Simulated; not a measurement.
# NiAsO4, PBE: a self-consistent calculation at fixed positions

Program: an electronic-structure code (development build), plane waves with its own PAW datasets. The cell is a known structure type with other elements put in, at an estimated volume. It was generated, and needn't be a real material.

## Input

Lengths are in Å, energies in eV and positions fractional. Keys for the starting density, mixing and convergence are left out.

```yaml
crystal:
  lattice:
    - [-2.39589792, 2.39589792, 3.24668639]
    - [2.39589792, -2.39589792, 3.24668639]
    - [2.39589792, 2.39589792, -3.24668639]
  atoms:
    - { symbol: Ni, position: [0.0, 0.0, 0.0] }
    - { symbol: As, position: [0.25, 0.75, 0.5] }
    - { symbol: O, position: [0.389, 0.35, 0.503] }
    - { symbol: O, position: [0.65, 0.153, 0.039] }
    - { symbol: O, position: [0.847, 0.886, 0.497] }
    - { symbol: O, position: [0.114, 0.611, 0.961] }
kpoints:
  mp_grid: { grid: [5, 5, 5], shift: [0.5, 0.5, 0.5] }
magnetization:
  spin_polarized: false
scf:
  occupations: { method: fermi_dirac }
  lower_state_search: "off"
hamiltonian:
  pseudopotentials: { kind: paw }
  xc: pbe
basis:
  ecutwfc: 420
```

## Result

- Free energy: -12956.9037 eV per cell, -2159.4839 eV per atom (its zero depends on the PAW datasets)
- Energy extrapolated to zero smearing: -12956.7968 eV per cell
- Valence electrons: 57
- k-points at the start of the run: 21
- Spin: not polarised

Electrons near each atom are the smooth valence density's integral over a sphere (radii in Å: Ni 1.38, As 1.40, O 0.95). The spheres may overlap, only waves up to 11 Å⁻¹ are summed, and the values aren't ionic charges.

| Atom | Electrons |
|---|---|
| Ni 1 | 18.39 |
| As 2 | 14.05 |
| O 3 | 5.47 |
| O 4 | 5.47 |
| O 5 | 5.47 |
| O 6 | 5.47 |

Long-wave Fourier components of the smooth valence density, as its integral over the cell times exp(-iG·r), in electrons:

| h k l | d, Å | Re | Im |
|---|---|---|---|
| 0 1 0 | 3.856 | 14.6 | 9.50 |
| 0 1 -1 | 3.856 | 14.6 | -9.50 |
| 1 0 0 | 3.856 | 14.6 | -9.50 |
| 1 0 -1 | 3.856 | 14.6 | 9.50 |
| 0 0 1 | 3.388 | 3.42 | 0.00 |
| 1 -1 0 | 3.388 | 3.42 | 0.00 |
| 1 1 -1 | 3.247 | 5.17 | 0.00 |
| 1 -1 1 | 2.396 | 6.14 | 0.00 |
| 1 -1 -1 | 2.396 | 6.14 | 0.00 |
| 0 2 -1 | 2.344 | 20.0 | -14.0 |
| 1 1 0 | 2.344 | 20.0 | 14.0 |
| 1 1 -2 | 2.344 | 20.0 | 14.0 |
| 2 0 -1 | 2.344 | 20.0 | -14.0 |
| 2 -1 -1 | 2.035 | 12.7 | -8.20 |

This state isn't known to be the ground state.
